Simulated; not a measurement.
# Ag2Al2S4, r2SCAN: a self-consistent calculation at fixed positions

Program: an electronic-structure code (development build), plane waves with its own PAW datasets. The cell is strained, with displaced atoms. It was generated, and needn't be a real material.

## Input

Lengths are in Å, energies in eV and positions fractional. Keys for the starting density, mixing and convergence are left out.

```yaml
crystal:
  lattice:
    - [5.299616, 3.255592, -0.040051]
    - [-1.624302, 3.009231, -0.053509]
    - [3.475109, 0.010024, 6.827575]
  atoms:
    - { symbol: Ag, position: [0.398895, 0.263459, 0.532287] }
    - { symbol: Ag, position: [0.912804, 0.776475, 0.533672] }
    - { symbol: Al, position: [0.026571, 0.97171, 0.963674] }
    - { symbol: Al, position: [0.513737, 0.479174, 0.988289] }
    - { symbol: S, position: [0.058692, 0.592557, 0.192182] }
    - { symbol: S, position: [0.571328, 0.091165, 0.197514] }
    - { symbol: S, position: [0.472689, 0.881154, 0.810005] }
    - { symbol: S, position: [0.939893, 0.414061, 0.819934] }
kpoints:
  mp_grid: { grid: [3, 6, 3], shift: [0.0, 0.0, 0.0] }
magnetization:
  spin_polarized: false
scf:
  occupations: { method: fermi_dirac }
  lower_state_search: "off"
hamiltonian:
  pseudopotentials: { kind: paw }
  xc: r2scan
basis:
  ecutwfc: 500
```

## Result

- Free energy: -19917.2091 eV per cell, -2489.6511 eV per atom (its zero depends on the PAW datasets)
- Energy extrapolated to zero smearing: -19917.2090 eV per cell
- Valence electrons: 68
- k-points at the start of the run: 28
- Spin: not polarised

Electrons near each atom are the smooth valence density's integral over a sphere (radii in Å: Ag 1.40, Al 1.40, S 1.32). The spheres may overlap, only waves up to 11 Å⁻¹ are summed, and the values aren't ionic charges.

| Atom | Electrons |
|---|---|
| Ag 1 | 18.04 |
| Ag 2 | 18.03 |
| Al 3 | 2.45 |
| Al 4 | 2.46 |
| S 5 | 5.48 |
| S 6 | 5.53 |
| S 7 | 5.60 |
| S 8 | 5.67 |

Long-wave Fourier components of the smooth valence density, as the integral over the cell of the density times exp(-iG·r), in electrons:

| h k l | d, Å | Re | Im |
|---|---|---|---|
| 0 0 1 | 6.818 | -22.2 | 7.27 |
| 1 0 0 | 5.676 | 0.67 | -0.06 |
| 1 0 1 | 5.626 | -0.76 | 1.66 |
| 1 0 -1 | 3.688 | -0.24 | 1.29 |
| 1 0 2 | 3.647 | 0.24 | -2.02 |
| 0 0 2 | 3.409 | 17.2 | -10.2 |
| 0 1 -1 | 3.335 | -0.84 | 0.36 |
| 0 1 0 | 3.288 | 0.70 | 0.41 |
| 2 0 1 | 3.105 | -16.6 | -20.9 |
| 1 1 0 | 3.064 | -17.0 | 23.0 |
| 1 -1 1 | 2.923 | -17.4 | 22.4 |
| 2 0 0 | 2.838 | 17.1 | 21.2 |
| 1 1 -1 | 2.830 | 6.30 | -18.9 |
| 2 0 2 | 2.813 | 8.68 | 18.6 |

This state isn't known to be the ground state.
